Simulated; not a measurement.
# Cu8Cl4N4, PBE: a self-consistent calculation at fixed positions

Program: an electronic-structure code (development build), plane waves with its own PAW datasets. The cell is a known structure type with other elements put in, at an estimated volume. It was generated, and needn't be a real material.

## Input

Lengths are in Å, energies in eV and positions fractional. Keys for the starting density, mixing and convergence are left out.

```yaml
crystal:
  lattice:
    - [6.10078, 0.0, 0.0]
    - [0.0, 7.350362, 0.0]
    - [0.0, 0.0, 5.904943]
  atoms:
    - { symbol: Cu, position: [0.37743, 0.32463, 0.67579] }
    - { symbol: Cu, position: [0.62257, 0.67537, 0.17579] }
    - { symbol: Cu, position: [0.12257, 0.82463, 0.17579] }
    - { symbol: Cu, position: [0.87743, 0.17537, 0.67579] }
    - { symbol: Cu, position: [0.02889, 0.44746, 0.32418] }
    - { symbol: Cu, position: [0.97111, 0.55254, 0.82418] }
    - { symbol: Cu, position: [0.47111, 0.94746, 0.82418] }
    - { symbol: Cu, position: [0.52889, 0.05254, 0.32418] }
    - { symbol: Cl, position: [0.5814, 0.6222, 0.6244] }
    - { symbol: Cl, position: [0.4186, 0.3778, 0.1244] }
    - { symbol: Cl, position: [0.9186, 0.1222, 0.1244] }
    - { symbol: Cl, position: [0.0814, 0.8778, 0.6244] }
    - { symbol: "N", position: [0.0762, 0.3734, 0.6245] }
    - { symbol: "N", position: [0.9238, 0.6266, 0.1245] }
    - { symbol: "N", position: [0.4238, 0.8734, 0.1245] }
    - { symbol: "N", position: [0.5762, 0.1266, 0.6245] }
kpoints:
  mp_grid: { grid: [3, 3, 3], shift: [0.5, 0.5, 0.0] }
magnetization:
  spin_polarized: false
scf:
  occupations: { method: fermi_dirac }
  lower_state_search: "off"
hamiltonian:
  pseudopotentials: { kind: paw }
  xc: pbe
basis:
  ecutwfc: 420
```

## Result

- Free energy: -58851.3179 eV per cell, -3678.2074 eV per atom (its zero depends on the PAW datasets)
- Energy extrapolated to zero smearing: -58851.1039 eV per cell
- Valence electrons: 200
- k-points at the start of the run: 8
- Spin: not polarised

Electrons near each atom are the smooth valence density's integral over a sphere (radii in Å: Cu 1.40, Cl 1.28, N 1.02). The spheres may overlap, only waves up to 11 Å⁻¹ are summed, and the values aren't ionic charges.

| Atom | Electrons |
|---|---|
| Cu 1 | 18.71 |
| Cu 2 | 18.71 |
| Cu 3 | 18.71 |
| Cu 4 | 18.71 |
| Cu 5 | 18.79 |
| Cu 6 | 18.79 |
| Cu 7 | 18.79 |
| Cu 8 | 18.79 |
| Cl 9 | 6.15 |
| Cl 10 | 6.15 |
| Cl 11 | 6.15 |
| Cl 12 | 6.15 |
| N 13 | 4.88 |
| N 14 | 4.88 |
| N 15 | 4.88 |
| N 16 | 4.88 |

Long-wave Fourier components of the smooth valence density, as its integral over the cell times exp(-iG·r), in electrons:

| h k l | d, Å | Re | Im |
|---|---|---|---|
| 1 1 0 | 4.694 | -38.0 | 0.00 |
| 1 -1 0 | 4.694 | -38.0 | 0.00 |
| 0 1 1 | 4.603 | 32.2 | 34.7 |
| 0 1 -1 | 4.603 | -32.2 | 34.7 |
| 0 2 0 | 3.675 | 12.7 | 0.00 |
| 1 1 1 | 3.675 | -7.17 | -12.8 |
| 1 1 -1 | 3.675 | 7.17 | -12.8 |
| 1 -1 1 | 3.675 | -7.17 | -12.8 |
| 1 -1 -1 | 3.675 | 7.17 | -12.8 |
| 1 2 0 | 3.148 | 53.5 | 0.00 |
| 1 -2 0 | 3.148 | -53.5 | 0.00 |
| 2 0 0 | 3.050 | 71.5 | 0.00 |
| 0 0 2 | 2.953 | -68.1 | -27.0 |
| 2 1 0 | 2.817 | 43.7 | 0.00 |

This state isn't known to be the ground state.
